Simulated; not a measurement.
# C4Hf3, PBEsol: a self-consistent calculation at fixed positions

Program: an electronic-structure code (development build), plane waves with its own PAW datasets. The cell is a crystal's, with a point defect. It was generated, and needn't be a real material.

## Input

Lengths are in Å, energies in eV and positions fractional. Keys for the starting density, mixing and convergence are left out.

```yaml
crystal:
  lattice:
    - [-4.637909, 2.280949, 2.183852]
    - [2.409407, -2.415934, 4.683594]
    - [2.383609, 2.403551, 0.006707]
  atoms:
    - { symbol: C, position: [0.970525, 0.998498, 0.972692] }
    - { symbol: C, position: [0.997193, 0.522445, 0.453184] }
    - { symbol: C, position: [0.512551, 0.765553, 0.281382] }
    - { symbol: C, position: [0.492784, 0.233856, 0.685747] }
    - { symbol: Hf, position: [0.268346, 0.372035, 0.180767] }
    - { symbol: Hf, position: [0.235646, 0.906921, 0.674933] }
    - { symbol: Hf, position: [0.73145, 0.112958, 0.357594] }
kpoints:
  mp_grid: { grid: [4, 3, 6], shift: [0.0, 0.0, 0.0] }
magnetization:
  spin_polarized: false
scf:
  occupations: { method: tetrahedron }
  lower_state_search: "off"
hamiltonian:
  pseudopotentials: { kind: paw }
  xc: pbesol
basis:
  ecutwfc: 420
```

## Result

- Free energy: -47776.9072 eV per cell, -6825.2725 eV per atom (its zero depends on the PAW datasets)
- Valence electrons: 94
- k-points at the start of the run: 38
- Spin: not polarised

Electrons near each atom are the smooth valence density's integral over a sphere (radii in Å: C 1.06, Hf 1.40). The spheres may overlap, only waves up to 11 Å⁻¹ are summed, and the values aren't ionic charges.

| Atom | Electrons |
|---|---|
| C 1 | 3.69 |
| C 2 | 3.36 |
| C 3 | 3.51 |
| C 4 | 3.88 |
| Hf 5 | 24.20 |
| Hf 6 | 24.28 |
| Hf 7 | 24.36 |

Long-wave Fourier components of the smooth valence density, as its integral over the cell times exp(-iG·r), in electrons:

| h k l | d, Å | Re | Im |
|---|---|---|---|
| 0 1 0 | 5.668 | 21.2 | -18.1 |
| 1 0 0 | 5.248 | -3.25 | -21.3 |
| 1 -1 0 | 4.326 | -8.83 | 8.42 |
| 1 1 0 | 3.504 | 9.52 | 16.5 |
| 0 0 1 | 3.230 | -13.4 | -14.8 |
| 1 0 -1 | 3.213 | -12.7 | -15.0 |
| 0 1 -1 | 2.887 | 8.44 | -16.4 |
| 1 -1 -1 | 2.875 | -14.3 | 13.7 |
| 0 2 0 | 2.834 | 8.40 | 14.8 |
| 1 -2 0 | 2.744 | -38.7 | -3.79 |
| 0 1 1 | 2.732 | -37.7 | 11.5 |
| 1 1 -1 | 2.721 | -39.8 | -10.1 |
| 2 0 0 | 2.624 | -38.6 | -2.23 |
| 2 -1 0 | 2.596 | -15.7 | -19.5 |

This state isn't known to be the ground state.
